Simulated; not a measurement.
# AsLa, PBE0: a self-consistent calculation at fixed positions

Program: an electronic-structure code (development build), plane waves with its own PAW datasets. The cell matches entry 9008656 of the Crystallography Open Database, at 1.055 times its volume per atom.

## Input

Lengths are in Å, energies in eV and positions fractional. Keys for the starting density, mixing and convergence are left out.

```yaml
crystal:
  lattice:
    - [0.0, 3.11731, 3.11731]
    - [3.11731, 0.0, 3.11731]
    - [3.11731, 3.11731, 0.0]
  atoms:
    - { symbol: As, position: [0.0, 0.0, 0.0] }
    - { symbol: La, position: [0.5, 0.5, 0.5] }
kpoints:
  mp_grid: { grid: [3, 3, 3], shift: [0, 0, 0] }
magnetization:
  spin_polarized: false
scf:
  occupations: { method: fermi_dirac }
hamiltonian:
  pseudopotentials: { kind: paw }
  xc: pbe0
basis:
  ecutwfc: 420
```

## Result

The hybrid ran on the mesh above. Its free energy and density were then corrected to a 5×5×5 mesh, by adding the change that a PBE run showed between the two meshes.

- Free energy: -11114.1582 eV per cell, -5557.0791 eV per atom (its zero depends on the PAW datasets)
- Valence electrons: 26
- k-points at the start of the run: 4
- Spin: not polarised

Electrons near each atom are the smooth valence density's integral over a sphere (radii in Å: As 1.40, La 1.40). The spheres may overlap, only waves up to 11 Å⁻¹ are summed, and the values aren't ionic charges.

| Atom | Electrons |
|---|---|
| As 1 | 14.19 |
| La 2 | 8.08 |

Long-wave Fourier components of the smooth valence density, as its integral over the cell times exp(-iG·r), in electrons:

| h k l | d, Å | Re | Im |
|---|---|---|---|
| 0 1 0 | 3.600 | 6.18 | 0.00 |
| 1 0 0 | 3.600 | 6.18 | 0.00 |
| 0 0 1 | 3.600 | 6.18 | 0.00 |
| 1 1 1 | 3.600 | 6.18 | 0.00 |
| 0 1 1 | 3.117 | 14.6 | 0.00 |
| 1 0 1 | 3.117 | 14.6 | 0.00 |
| 1 1 0 | 3.117 | 14.6 | 0.00 |
| 0 1 -1 | 2.204 | 9.77 | 0.00 |
| 1 0 -1 | 2.204 | 9.77 | 0.00 |
| 1 1 2 | 2.204 | 9.77 | 0.00 |
| 1 2 1 | 2.204 | 9.77 | 0.00 |
| 1 -1 0 | 2.204 | 9.77 | 0.00 |
| 2 1 1 | 2.204 | 9.77 | 0.00 |
| 0 2 1 | 1.880 | 5.47 | 0.00 |

This state isn't known to be the ground state.
